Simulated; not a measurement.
# HoAu2, PBEsol: a self-consistent calculation at fixed positions

Program: an electronic-structure code (development build), plane waves with its own PAW datasets. The cell is a known structure type with other elements put in, then strained and with its atoms displaced. It was generated, and needn't be a real material.

## Input

Lengths are in Å, energies in eV and positions fractional. Keys for the starting density, mixing and convergence are left out.

```yaml
crystal:
  lattice:
    - [0.139996, 3.636054, -0.004282]
    - [3.653843, 0.139996, -0.151321]
    - [2.080346, 1.893216, -4.5555]
  atoms:
    - { symbol: Ho, position: [0.016465, 0.973295, 0.029802] }
    - { symbol: Au, position: [0.352072, 0.364539, 0.296271] }
    - { symbol: Au, position: [0.686493, 0.576866, 0.65993] }
kpoints:
  mp_grid: { grid: [5, 6, 4], shift: [0.5, 0.5, 0.0] }
magnetization:
  spin_polarized: false
scf:
  occupations: { method: gaussian, width: 0.0289 }
  lower_state_search: "off"
hamiltonian:
  pseudopotentials: { kind: paw }
  xc: pbesol
basis:
  ecutwfc: 420
```

## Result

- Free energy: -37221.0072 eV per cell, -12407.0024 eV per atom (its zero depends on the PAW datasets)
- Energy extrapolated to zero smearing: -37220.9907 eV per cell
- Valence electrons: 59
- k-points at the start of the run: 60
- Spin: not polarised

Electrons near each atom are the smooth valence density's integral over a sphere (radii in Å: Ho 1.40, Au 1.40). The spheres may overlap, only waves up to 11 Å⁻¹ are summed, and the values aren't ionic charges.

| Atom | Electrons |
|---|---|
| Ho 1 | 19.21 |
| Au 2 | 18.00 |
| Au 3 | 17.92 |

Long-wave Fourier components of the smooth valence density, as its integral over the cell times exp(-iG·r), in electrons:

| h k l | d, Å | Re | Im |
|---|---|---|---|
| 0 0 1 | 4.466 | 4.07 | -4.84 |
| 0 1 1 | 3.469 | 9.00 | -2.27 |
| 1 0 0 | 3.364 | 1.85 | 0.05 |
| 1 0 1 | 3.358 | -1.01 | -4.46 |
| 0 1 0 | 3.275 | -5.33 | -1.21 |
| 1 1 1 | 2.673 | 32.0 | 2.47 |
| 1 -1 0 | 2.475 | 28.1 | -8.45 |
| 0 1 2 | 2.403 | 27.4 | 5.70 |
| 1 1 2 | 2.355 | -0.30 | -7.33 |
| 1 0 -1 | 2.304 | 27.7 | -3.54 |
| 1 0 2 | 2.299 | 26.5 | -2.38 |
| 1 1 0 | 2.236 | 8.24 | 0.55 |
| 0 0 2 | 2.233 | -0.73 | -6.94 |
| 1 -1 -1 | 2.220 | -0.28 | 4.26 |

This state isn't known to be the ground state.
